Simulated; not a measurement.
# Ru4Ge4Lu4, a composed functional: a self-consistent calculation at fixed positions

Program: an electronic-structure code (development build), plane waves with its own PAW datasets. The cell is disordered. It was generated, and needn't be a real material.

## Input

Lengths are in Å, energies in eV and positions fractional. Keys for the starting density, mixing and convergence are left out.

```yaml
crystal:
  lattice:
    - [5.623402, 1.254882, 0.328152]
    - [0.083686, 6.375626, 0.34063]
    - [-0.566408, -0.479319, 6.679486]
  atoms:
    - { symbol: Ru, position: [0.730279, 0.057585, 0.856667] }
    - { symbol: Ru, position: [0.782468, 0.39833, 0.084021] }
    - { symbol: Ru, position: [0.849769, 0.650465, 0.729276] }
    - { symbol: Ru, position: [0.247396, 0.31013, 0.039255] }
    - { symbol: Ge, position: [0.226916, 0.731497, 0.432604] }
    - { symbol: Ge, position: [0.855075, 0.666412, 0.357812] }
    - { symbol: Ge, position: [0.242994, 0.960104, 0.18767] }
    - { symbol: Ge, position: [0.625349, 0.795185, 0.077099] }
    - { symbol: Lu, position: [0.066607, 0.261179, 0.467983] }
    - { symbol: Lu, position: [0.599622, 0.126337, 0.34624] }
    - { symbol: Lu, position: [0.232399, 0.923723, 0.795782] }
    - { symbol: Lu, position: [0.45436, 0.446502, 0.700467] }
kpoints:
  mp_grid: { grid: [3, 3, 3], shift: [0.0, 0.0, 0.0] }
magnetization:
  spin_polarized: false
scf:
  occupations: { method: fermi_dirac }
  lower_state_search: "off"
hamiltonian:
  pseudopotentials: { kind: paw }
  xc: { exchange: r2scan, correlation: pbesol }
basis:
  ecutwfc: 500
```

## Result

- Free energy: -99843.6209 eV per cell, -8320.3017 eV per atom (its zero depends on the PAW datasets)
- Energy extrapolated to zero smearing: -99843.4408 eV per cell
- Valence electrons: 220
- k-points at the start of the run: 14
- Spin: not polarised

Electrons near each atom are the smooth valence density's integral over a sphere (radii in Å: Ru 1.40, Ge 1.40, Lu 1.40). The spheres may overlap, only waves up to 11 Å⁻¹ are summed, and the values aren't ionic charges.

| Atom | Electrons |
|---|---|
| Ru 1 | 15.09 |
| Ru 2 | 15.14 |
| Ru 3 | 15.02 |
| Ru 4 | 15.04 |
| Ge 5 | 13.34 |
| Ge 6 | 13.39 |
| Ge 7 | 13.55 |
| Ge 8 | 13.48 |
| Lu 9 | 23.06 |
| Lu 10 | 23.05 |
| Lu 11 | 23.04 |
| Lu 12 | 23.08 |

Long-wave Fourier components of the smooth valence density, as its integral over the cell times exp(-iG·r), in electrons:

| h k l | d, Å | Re | Im |
|---|---|---|---|
| 0 0 1 | 6.715 | -5.81 | 1.97 |
| 0 1 0 | 6.209 | 9.23 | -11.9 |
| 1 0 0 | 5.608 | -5.86 | -5.70 |
| 1 1 0 | 4.747 | -8.16 | -9.83 |
| 0 1 -1 | 4.582 | 23.5 | 16.5 |
| 0 1 1 | 4.536 | -0.27 | -5.94 |
| 1 0 -1 | 4.386 | -26.7 | 14.4 |
| 1 0 1 | 4.227 | -2.56 | 4.83 |
| 1 1 -1 | 3.950 | 1.72 | -38.8 |
| 1 1 1 | 3.806 | -10.4 | 13.6 |
| 1 -1 0 | 3.751 | -3.66 | -19.6 |
| 0 0 2 | 3.357 | -14.9 | 18.7 |
| 1 -1 -1 | 3.302 | 0.97 | -30.6 |
| 1 -1 1 | 3.248 | 11.8 | 21.7 |

This state isn't known to be the ground state.
